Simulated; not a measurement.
# KO2Pr, a composed functional +U: a self-consistent calculation at fixed positions

Program: an electronic-structure code (development build), plane waves with its own PAW datasets. The cell is strained, with displaced atoms. It was generated, and needn't be a real material.

## Input

Lengths are in Å, energies in eV and positions fractional. Keys for the starting density, mixing and convergence are left out.

```yaml
crystal:
  lattice:
    - [1.785903, 3.104045, -0.006412]
    - [-1.791255, 3.107135, 0.003441]
    - [-0.015043, -2.07332, 6.114287]
  atoms:
    - { symbol: K, position: [0.019729, 0.979093, 0.009728] }
    - { symbol: O, position: [0.314419, 0.151748, 0.675842] }
    - { symbol: O, position: [0.766346, 0.736812, 0.324198] }
    - { symbol: Pr, position: [0.526211, 0.453546, 0.496974] }
kpoints:
  mp_grid: { grid: [6, 6, 3], shift: [0.5, 0.5, 0.0] }
magnetization:
  spin_polarized: false
scf:
  occupations: { method: cold, width: 0.0675 }
hamiltonian:
  pseudopotentials: { kind: paw }
  xc: { exchange: rpw86, correlation: lda }
  hubbard:
    projectors: all-electron-ortho-atomic
    sites: [{ species: Pr, l: f, u_eff: 5.41 }]
basis:
  ecutwfc: 420
```

## Result

- Free energy: -9802.4675 eV per cell, -2450.6169 eV per atom (its zero depends on the PAW datasets)
- Energy extrapolated to zero smearing: -9802.4675 eV per cell
- Valence electrons: 34
- k-points at the start of the run: 54
- Spin: not polarised

Electrons near each atom are the smooth valence density's integral over a sphere (radii in Å: K 1.40, O 0.95, Pr 1.40). The spheres may overlap, only waves up to 11 Å⁻¹ are summed, and the values aren't ionic charges.

| Atom | Electrons |
|---|---|
| K 1 | 7.91 |
| O 2 | 5.75 |
| O 3 | 5.77 |
| Pr 4 | 10.64 |

Eigenvalues of the Hubbard occupation matrices (for one spin):

- Pr 4 4f: 0.01 0.01 0.02 0.03 0.03 0.05 0.99

Long-wave Fourier components of the smooth valence density, as its integral over the cell times exp(-iG·r), in electrons:

| h k l | d, Å | Re | Im |
|---|---|---|---|
| 0 0 1 | 6.113 | -7.94 | -0.64 |
| 1 1 -1 | 3.062 | 2.61 | 0.03 |
| 0 1 0 | 3.061 | 1.90 | -0.14 |
| 0 0 2 | 3.057 | 5.26 | -0.39 |
| 1 0 0 | 3.052 | -1.98 | 0.67 |
| 1 1 0 | 2.941 | 1.39 | -0.14 |
| 1 0 -1 | 2.939 | 3.13 | 0.56 |
| 0 1 -1 | 2.935 | 1.74 | -0.65 |
| 0 1 1 | 2.574 | 14.4 | 3.80 |
| 1 1 -2 | 2.572 | 14.4 | 1.50 |
| 1 0 1 | 2.560 | 16.2 | -3.41 |
| 1 0 -2 | 2.373 | 6.64 | -0.92 |
| 1 1 1 | 2.369 | 4.25 | -0.37 |
| 0 1 -2 | 2.364 | 4.45 | 1.62 |

This state isn't known to be the ground state.
